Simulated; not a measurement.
# O3SCNH5, BLYP: a self-consistent calculation at fixed positions

Program: an electronic-structure code (development build), plane waves with its own PAW datasets. The system is an isolated atom, molecule or cluster in a periodic box.

## Input

Lengths are in Å, energies in eV and positions fractional. Keys for the starting density, mixing and convergence are left out.

```yaml
crystal:
  lattice:
    - [10.742429, 0.0, 0.0]
    - [0.0, 11.2542, 0.0]
    - [0.0, 0.0, 12.221324]
  atoms:
    - { symbol: O, position: [0.390895471, 0.458523627, 0.541003311] }
    - { symbol: S, position: [0.376405955, 0.457830878, 0.404856703] }
    - { symbol: O, position: [0.493162272, 0.359289349, 0.371636397] }
    - { symbol: C, position: [0.435813078, 0.571897741, 0.585334337] }
    - { symbol: "N", position: [0.564845993, 0.552243228, 0.57757143] }
    - { symbol: O, position: [0.598750565, 0.632800324, 0.490626484] }
    - { symbol: H, position: [0.547959552, 0.394529697, 0.330857281] }
    - { symbol: H, position: [0.405834656, 0.640710651, 0.545064875] }
    - { symbol: H, position: [0.408757593, 0.575445759, 0.669142719] }
    - { symbol: H, position: [0.59896627, 0.608709714, 0.642914299] }
    - { symbol: H, position: [0.623594045, 0.591994513, 0.439558921] }
kpoints:
  mp_grid: { grid: [1, 1, 1], shift: [0.0, 0.0, 0.0] }
magnetization:
  spin_polarized: false
scf:
  occupations: { method: fermi_dirac, width: 0.0162 }
  lower_state_search: "off"
hamiltonian:
  pseudopotentials: { kind: paw }
  xc: blyp
basis:
  ecutwfc: 420
```

## Result

- Free energy: -3324.8112 eV per cell, -302.2556 eV per atom (its zero depends on the PAW datasets)
- Energy extrapolated to zero smearing: -3324.8112 eV per cell
- Valence electrons: 38
- k-points at the start of the run: 1
- Spin: not polarised

Electrons near each atom are the smooth valence density's integral over a sphere (radii in Å: O 0.95, S 1.32, C 1.06, N 1.02, H 0.66). The spheres may overlap, only waves up to 11 Å⁻¹ are summed, and the values aren't ionic charges.

| Atom | Electrons |
|---|---|
| O 1 | 5.84 |
| S 2 | 5.94 |
| O 3 | 5.94 |
| C 4 | 5.05 |
| N 5 | 5.45 |
| O 6 | 6.07 |
| H 7 | 1.36 |
| H 8 | 1.05 |
| H 9 | 0.92 |
| H 10 | 0.87 |
| H 11 | 1.54 |

Long-wave Fourier components of the smooth valence density, as its integral over the cell times exp(-iG·r), in electrons:

| h k l | d, Å | Re | Im |
|---|---|---|---|
| 0 0 1 | 12.221 | -31.5 | -1.39 |
| 0 1 0 | 11.254 | -30.4 | 1.55 |
| 1 0 0 | 10.742 | -31.0 | -3.67 |
| 0 1 1 | 8.279 | 19.2 | -2.71 |
| 0 1 -1 | 8.279 | 31.4 | -2.56 |
| 1 0 1 | 8.069 | 24.7 | 3.90 |
| 1 0 -1 | 8.069 | 26.3 | 1.45 |
| 1 1 0 | 7.771 | 20.1 | 3.32 |
| 1 -1 0 | 7.771 | 29.1 | 5.05 |
| 1 1 1 | 6.557 | -9.79 | -0.51 |
| 1 1 -1 | 6.557 | -22.4 | -2.19 |
| 1 -1 1 | 6.557 | -29.4 | -5.70 |
| 1 -1 -1 | 6.557 | -19.8 | -4.73 |
| 0 0 2 | 6.111 | 16.6 | 0.43 |

This state isn't known to be the ground state.
